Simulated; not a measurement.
# TmF2, PBE: a self-consistent calculation at fixed positions

Program: an electronic-structure code (development build), plane waves with its own PAW datasets. The cell is a known structure type with other elements put in, then strained and with its atoms displaced. It was generated, and needn't be a real material.

## Input

Lengths are in Å, energies in eV and positions fractional. Keys for the starting density, mixing and convergence are left out.

```yaml
crystal:
  lattice:
    - [0.143345, 2.644459, 2.610829]
    - [2.840819, 0.029626, 2.724548]
    - [2.730577, 2.647936, 0.139868]
  atoms:
    - { symbol: Tm, position: [0.99938, 0.002398, 0.99321] }
    - { symbol: F, position: [0.260848, 0.272003, 0.231362] }
    - { symbol: F, position: [0.728569, 0.744832, 0.760292] }
kpoints:
  mp_grid: { grid: [6, 6, 6], shift: [0.0, 0.0, 0.5] }
magnetization:
  spin_polarized: false
scf:
  occupations: { method: fermi_dirac }
  lower_state_search: "off"
hamiltonian:
  pseudopotentials: { kind: paw }
  xc: pbe
basis:
  ecutwfc: 420
```

## Result

- Free energy: -14532.9111 eV per cell, -4844.3037 eV per atom (its zero depends on the PAW datasets)
- Energy extrapolated to zero smearing: -14532.7398 eV per cell
- Valence electrons: 37
- k-points at the start of the run: 108
- Spin: not polarised

Electrons near each atom are the smooth valence density's integral over a sphere (radii in Å: Tm 1.40, F 0.96). The spheres may overlap, only waves up to 11 Å⁻¹ are summed, and the values aren't ionic charges.

| Atom | Electrons |
|---|---|
| Tm 1 | 21.25 |
| F 2 | 6.80 |
| F 3 | 6.80 |

Long-wave Fourier components of the smooth valence density, as its integral over the cell times exp(-iG·r), in electrons:

| h k l | d, Å | Re | Im |
|---|---|---|---|
| 1 1 1 | 3.173 | 17.6 | 0.53 |
| 0 1 0 | 3.127 | 15.4 | -0.20 |
| 0 0 1 | 2.959 | 16.8 | 0.70 |
| 1 0 0 | 2.955 | 14.7 | 0.03 |
| 0 1 1 | 2.704 | 4.59 | 0.69 |
| 1 0 1 | 2.631 | 4.52 | 0.08 |
| 1 1 0 | 2.589 | 4.65 | 0.03 |
| 1 2 1 | 1.966 | 19.3 | -0.17 |
| 1 1 2 | 1.897 | 18.7 | 1.07 |
| 1 -1 0 | 1.875 | 18.4 | 0.85 |
| 2 1 1 | 1.854 | 18.1 | 0.67 |
| 0 1 -1 | 1.837 | 17.9 | -1.19 |
| 1 0 -1 | 1.787 | 17.3 | -0.35 |
| 1 2 2 | 1.673 | 9.01 | 0.57 |

This state isn't known to be the ground state.
